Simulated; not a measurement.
# Os2O4, r2SCAN: a self-consistent calculation at fixed positions

Program: an electronic-structure code (development build), plane waves with its own PAW datasets. The cell is a known structure type with other elements put in, at an estimated volume. It was generated, and needn't be a real material.

## Input

Lengths are in Å, energies in eV and positions fractional. Keys for the starting density, mixing and convergence are left out.

```yaml
crystal:
  lattice:
    - [4.65260353, 0.0, 0.0]
    - [0.0, 4.65260353, 0.0]
    - [0.0, 0.0, 3.05839673]
  atoms:
    - { symbol: Os, position: [0.0, 0.0, 0.0], spin: 4.0 }
    - { symbol: Os, position: [0.5, 0.5, 0.5], spin: 4.0 }
    - { symbol: O, position: [0.304, 0.304, 0.0] }
    - { symbol: O, position: [0.696, 0.696, 0.0] }
    - { symbol: O, position: [0.804, 0.196, 0.5] }
    - { symbol: O, position: [0.196, 0.804, 0.5] }
kpoints:
  mp_grid: { grid: [4, 4, 6], shift: [0.5, 0.5, 0.5] }
magnetization:
  spin_polarized: true
scf:
  occupations: { method: fermi_dirac }
hamiltonian:
  pseudopotentials: { kind: paw }
  xc: r2scan
basis:
  ecutwfc: 500
```

## Result

- Free energy: -25065.2812 eV per cell, -4177.5469 eV per atom (its zero depends on the PAW datasets)
- Energy extrapolated to zero smearing: -25065.2196 eV per cell
- Valence electrons: 56
- k-points at the start of the run: 48 (the crystal's symmetry wasn't imposed)
- Spin: collinear
- Total spin moment of the cell: about 0.0 μB

Electrons near each atom are the smooth valence density's integral over a sphere (radii in Å: Os 1.40, O 0.95). The spheres may overlap, only waves up to 11 Å⁻¹ are summed, and the values aren't ionic charges. The spin moments are the program's own, from other spheres that don't overlap.

| Atom | Electrons | Spin moment, μB |
|---|---|---|
| Os 1 | 15.31 | 0.63 |
| Os 2 | 15.31 | -0.63 |
| O 3 | 5.80 | -0.04 |
| O 4 | 5.80 | -0.04 |
| O 5 | 5.80 | 0.04 |
| O 6 | 5.80 | 0.04 |

Long-wave Fourier components of the smooth valence density, as its integral over the cell times exp(-iG·r), in electrons:

| h k l | d, Å | Re | Im |
|---|---|---|---|
| 1 1 0 | 3.290 | 21.4 | 0.00 |
| 1 -1 0 | 3.290 | 21.4 | 0.00 |
| 0 1 1 | 2.556 | 9.76 | 0.00 |
| 0 1 -1 | 2.556 | 9.76 | 0.00 |
| 1 0 1 | 2.556 | 9.76 | 0.00 |
| 1 0 -1 | 2.556 | 9.76 | 0.00 |
| 0 2 0 | 2.326 | 2.08 | 0.00 |
| 2 0 0 | 2.326 | 2.08 | 0.00 |
| 1 1 1 | 2.240 | -12.2 | 0.00 |
| 1 1 -1 | 2.240 | -12.2 | 0.00 |
| 1 -1 1 | 2.240 | 12.2 | 0.00 |
| 1 -1 -1 | 2.240 | 12.2 | 0.00 |
| 1 2 0 | 2.081 | 7.60 | 0.00 |
| 1 -2 0 | 2.081 | -7.60 | 0.00 |

This state isn't known to be the ground state.
